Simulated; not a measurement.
# Ga2N2, a composed functional: a self-consistent calculation at fixed positions

Program: an electronic-structure code (development build), plane waves with its own PAW datasets. The cell is strained, with displaced atoms. It was generated, and needn't be a real material.

## Input

Lengths are in Å, energies in eV and positions fractional. Keys for the starting density, mixing and convergence are left out.

```yaml
crystal:
  lattice:
    - [-1.96847, 0.034986, 1.998952]
    - [1.986419, 0.05214, 2.016901]
    - [0.017154, 3.993321, 0.087126]
  atoms:
    - { symbol: Ga, position: [0.043255, 0.977258, 0.515333] }
    - { symbol: Ga, position: [0.50191, 0.509635, 0.992378] }
    - { symbol: "N", position: [0.013037, 0.907544, 0.038059] }
    - { symbol: "N", position: [0.51911, 0.4686, 0.481101] }
kpoints:
  mp_grid: { grid: [6, 6, 5], shift: [0.0, 0.0, 0.0] }
magnetization:
  spin_polarized: false
scf:
  occupations: { method: fermi_dirac }
  lower_state_search: "off"
hamiltonian:
  pseudopotentials: { kind: paw }
  xc: { exchange: pbe, correlation: lda }
basis:
  ecutwfc: 420
```

## Result

- Free energy: -8412.1113 eV per cell, -2103.0278 eV per atom (its zero depends on the PAW datasets)
- Energy extrapolated to zero smearing: -8412.1113 eV per cell
- Valence electrons: 36
- k-points at the start of the run: 92
- Spin: not polarised

Electrons near each atom are the smooth valence density's integral over a sphere (radii in Å: Ga 1.40, N 1.02). The spheres may overlap, only waves up to 11 Å⁻¹ are summed, and the values aren't ionic charges.

| Atom | Electrons |
|---|---|
| Ga 1 | 13.36 |
| Ga 2 | 13.64 |
| N 3 | 5.41 |
| N 4 | 5.30 |

Long-wave Fourier components of the smooth valence density, as its integral over the cell times exp(-iG·r), in electrons:

| h k l | d, Å | Re | Im |
|---|---|---|---|
| 0 0 1 | 3.990 | -0.05 | 0.00 |
| 0 1 0 | 2.829 | -0.56 | 3.00 |
| 1 0 0 | 2.804 | -0.29 | -2.13 |
| 0 1 1 | 2.349 | -10.4 | 1.59 |
| 1 0 1 | 2.321 | -9.63 | 1.64 |
| 0 1 -1 | 2.269 | -10.6 | 1.22 |
| 1 0 -1 | 2.269 | -9.95 | 1.59 |
| 1 1 0 | 2.006 | 18.1 | -0.19 |
| 0 0 2 | 1.995 | 17.9 | -1.17 |
| 1 -1 0 | 1.977 | 17.1 | -4.46 |
| 1 1 1 | 1.825 | 0.15 | 1.41 |
| 1 -1 -1 | 1.778 | 0.34 | 2.02 |
| 1 -1 1 | 1.766 | 0.15 | 2.68 |
| 1 1 -1 | 1.762 | -0.49 | 0.69 |

This state isn't known to be the ground state.
